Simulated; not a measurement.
# TaF3, a composed functional: a self-consistent calculation at fixed positions

Program: an electronic-structure code (development build), plane waves with its own PAW datasets. The cell is a known structure type with other elements put in, at an estimated volume, with no exact symmetry. It was generated, and needn't be a real material.

## Input

Lengths are in Å, energies in eV and positions fractional. Keys for the starting density, mixing and convergence are left out.

```yaml
crystal:
  lattice:
    - [3.8873395, -0.03268049, 0.00637127]
    - [-0.03268049, 3.8664126, 0.00110683]
    - [0.00637127, 0.00110683, 3.98382061]
  atoms:
    - { symbol: Ta, position: [0.988993, 0.010286, 0.000291] }
    - { symbol: F, position: [0.500119, 0.005025, 0.011241] }
    - { symbol: F, position: [0.998005, 0.509703, 0.957932] }
    - { symbol: F, position: [0.017178, 0.008152, 0.501546] }
kpoints:
  mp_grid: { grid: [5, 5, 5], shift: [0.5, 0.5, 0.5] }
magnetization:
  spin_polarized: false
scf:
  occupations: { method: fermi_dirac }
  lower_state_search: "off"
hamiltonian:
  pseudopotentials: { kind: paw }
  xc:
    exchange: { pbe: { weight: 1.0, kappa: 0.704, mu: 0.2353 } }
    correlation: { pbe: { weight: 1.0, beta: 0.0565 } }
basis:
  ecutwfc: 420
```

## Result

- Free energy: -12387.3242 eV per cell, -3096.8310 eV per atom (its zero depends on the PAW datasets)
- Energy extrapolated to zero smearing: -12387.2574 eV per cell
- Valence electrons: 34
- k-points at the start of the run: 63
- Spin: not polarised

Electrons near each atom are the smooth valence density's integral over a sphere (radii in Å: Ta 1.40, F 0.96). The spheres may overlap, only waves up to 11 Å⁻¹ are summed, and the values aren't ionic charges.

| Atom | Electrons |
|---|---|
| Ta 1 | 12.16 |
| F 2 | 6.85 |
| F 3 | 6.85 |
| F 4 | 6.81 |

Long-wave Fourier components of the smooth valence density, as its integral over the cell times exp(-iG·r), in electrons:

| h k l | d, Å | Re | Im |
|---|---|---|---|
| 0 0 1 | 3.984 | 14.3 | 1.21 |
| 1 0 0 | 3.887 | 14.3 | 0.00 |
| 0 1 0 | 3.866 | 14.3 | -0.67 |
| 1 0 1 | 2.787 | 0.66 | 2.83 |
| 1 0 -1 | 2.778 | 0.67 | -0.72 |
| 0 1 1 | 2.775 | 0.88 | -1.67 |
| 0 1 -1 | 2.773 | 1.07 | 1.71 |
| 1 -1 0 | 2.764 | 0.76 | -0.03 |
| 1 1 0 | 2.718 | 0.66 | -0.37 |
| 1 -1 1 | 2.273 | -8.76 | -0.41 |
| 1 -1 -1 | 2.269 | -8.92 | 1.23 |
| 1 1 1 | 2.248 | -8.76 | 0.27 |
| 1 1 -1 | 2.243 | -8.67 | 1.89 |
| 0 0 2 | 1.992 | 14.9 | 1.35 |

This state isn't known to be the ground state.
